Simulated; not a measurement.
# Ga2Ca2N2, a composed functional: a self-consistent calculation at fixed positions

Program: an electronic-structure code (development build), plane waves with its own PAW datasets. The cell is strained, with displaced atoms. It was generated, and needn't be a real material.

## Input

Lengths are in Å, energies in eV and positions fractional. Keys for the starting density, mixing and convergence are left out.

```yaml
crystal:
  lattice:
    - [3.548582, -0.040261, -0.055256]
    - [-0.040261, 3.505211, 0.00271]
    - [-0.116982, 0.005737, 7.60067]
  atoms:
    - { symbol: Ga, position: [0.998328, 0.491642, 0.090129] }
    - { symbol: Ga, position: [0.481233, 0.982883, 0.922107] }
    - { symbol: Ca, position: [0.967242, 0.494881, 0.65255] }
    - { symbol: Ca, position: [0.513383, 0.992503, 0.351858] }
    - { symbol: "N", position: [0.010788, 0.514429, 0.335077] }
    - { symbol: "N", position: [0.498189, 0.003112, 0.659812] }
kpoints:
  mp_grid: { grid: [3, 3, 1], shift: [0, 0, 0] }
magnetization:
  spin_polarized: false
scf:
  occupations: { method: fermi_dirac }
hamiltonian:
  pseudopotentials: { kind: paw }
  xc:
    exchange: hjs_pbesol
    correlation: pbesol
    exx: { coeff: 0.251, omega: 0.167 }
total_charge: -2
basis:
  ecutwfc: 420
```

## Result

The hybrid ran on the mesh above. Its free energy and density were then corrected to a 5×5×3 mesh, by adding the change that a PBEsol run showed between the two meshes.

- Free energy: -11856.4935 eV per cell, -1976.0823 eV per atom (its zero depends on the PAW datasets)
- Valence electrons: 58
- k-points at the start of the run: 5
- Spin: not polarised

Electrons near each atom are the smooth valence density's integral over a sphere (radii in Å: Ga 1.40, Ca 1.40, N 1.02). The spheres may overlap, only waves up to 11 Å⁻¹ are summed, and the values aren't ionic charges.

| Atom | Electrons |
|---|---|
| Ga 1 | 12.55 |
| Ga 2 | 12.36 |
| Ca 3 | 8.87 |
| Ca 4 | 8.89 |
| N 5 | 4.96 |
| N 6 | 4.89 |

Long-wave Fourier components of the smooth valence density, as its integral over the cell times exp(-iG·r), in electrons:

| h k l | d, Å | Re | Im |
|---|---|---|---|
| 0 0 1 | 7.598 | 5.55 | -0.74 |
| 0 0 2 | 3.799 | 2.39 | -0.78 |
| 1 0 0 | 3.547 | -0.05 | 0.48 |
| 0 1 0 | 3.505 | -0.03 | 0.92 |
| 1 0 -1 | 3.252 | 0.20 | 4.41 |
| 0 1 1 | 3.183 | 0.08 | 6.27 |
| 0 1 -1 | 3.181 | 0.09 | -5.71 |
| 1 0 1 | 3.176 | -0.20 | -7.83 |
| 1 0 -2 | 2.633 | -3.14 | 17.4 |
| 0 1 2 | 2.577 | -0.30 | 18.4 |
| 0 1 -2 | 2.575 | 3.32 | -17.9 |
| 1 0 2 | 2.553 | 0.14 | -18.8 |
| 0 0 3 | 2.533 | 15.3 | -0.07 |
| 1 -1 0 | 2.522 | -31.8 | -0.09 |

This state isn't known to be the ground state.
